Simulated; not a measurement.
# Lu2Pb4, r2SCAN: a self-consistent calculation at fixed positions

Program: an electronic-structure code (development build), plane waves with its own PAW datasets. The cell is a known structure type with other elements put in, at an estimated volume, with no exact symmetry. It was generated, and needn't be a real material.

## Input

Lengths are in Å, energies in eV and positions fractional. Keys for the starting density, mixing and convergence are left out.

```yaml
crystal:
  lattice:
    - [0.00417906, 7.720516, 0.00209206]
    - [3.84961025, 0.00208903, -0.0018317]
    - [1.9290931, 1.92932206, -6.80353935]
  atoms:
    - { symbol: Lu, position: [0.995245, 0.022334, 0.989631] }
    - { symbol: Lu, position: [0.495856, 0.003574, 0.001186] }
    - { symbol: Pb, position: [0.165282, 0.338721, 0.336838] }
    - { symbol: Pb, position: [0.665515, 0.329763, 0.337167] }
    - { symbol: Pb, position: [0.32911, 0.671748, 0.668082] }
    - { symbol: Pb, position: [0.82505, 0.671766, 0.662178] }
kpoints:
  mp_grid: { grid: [3, 5, 3], shift: [0.0, 0.5, 0.0] }
magnetization:
  spin_polarized: false
scf:
  occupations: { method: fermi_dirac, width: 0.0276 }
  lower_state_search: "off"
hamiltonian:
  pseudopotentials: { kind: paw }
  xc: r2scan
basis:
  ecutwfc: 500
```

## Result

- Free energy: -77171.0676 eV per cell, -12861.8446 eV per atom (its zero depends on the PAW datasets)
- Energy extrapolated to zero smearing: -77171.0627 eV per cell
- Valence electrons: 106
- k-points at the start of the run: 23
- Spin: not polarised

Electrons near each atom are the smooth valence density's integral over a sphere (radii in Å: Lu 1.40, Pb 1.40). The spheres may overlap, only waves up to 11 Å⁻¹ are summed, and the values aren't ionic charges.

| Atom | Electrons |
|---|---|
| Lu 1 | 22.60 |
| Lu 2 | 22.60 |
| Pb 3 | 11.95 |
| Pb 4 | 11.95 |
| Pb 5 | 11.96 |
| Pb 6 | 11.96 |

Long-wave Fourier components of the smooth valence density, as its integral over the cell times exp(-iG·r), in electrons:

| h k l | d, Å | Re | Im |
|---|---|---|---|
| 1 0 0 | 7.428 | -0.27 | 0.24 |
| 0 0 1 | 6.803 | 20.4 | 1.48 |
| 1 0 1 | 5.878 | -0.06 | 0.92 |
| 1 0 -1 | 4.449 | -0.10 | -1.46 |
| 2 0 0 | 3.714 | 18.7 | 1.21 |
| 2 0 1 | 3.713 | 21.1 | 2.55 |
| 0 1 1 | 3.705 | 19.8 | -1.54 |
| 0 1 0 | 3.703 | 20.0 | -2.74 |
| 1 0 2 | 3.471 | 0.44 | 3.24 |
| 1 1 1 | 3.420 | 0.81 | -0.72 |
| 1 -1 0 | 3.416 | -0.49 | 2.57 |
| 0 0 2 | 3.402 | 20.5 | 2.33 |
| 1 1 0 | 3.221 | -0.11 | -1.78 |
| 1 -1 -1 | 3.221 | -0.06 | 0.52 |

This state isn't known to be the ground state.
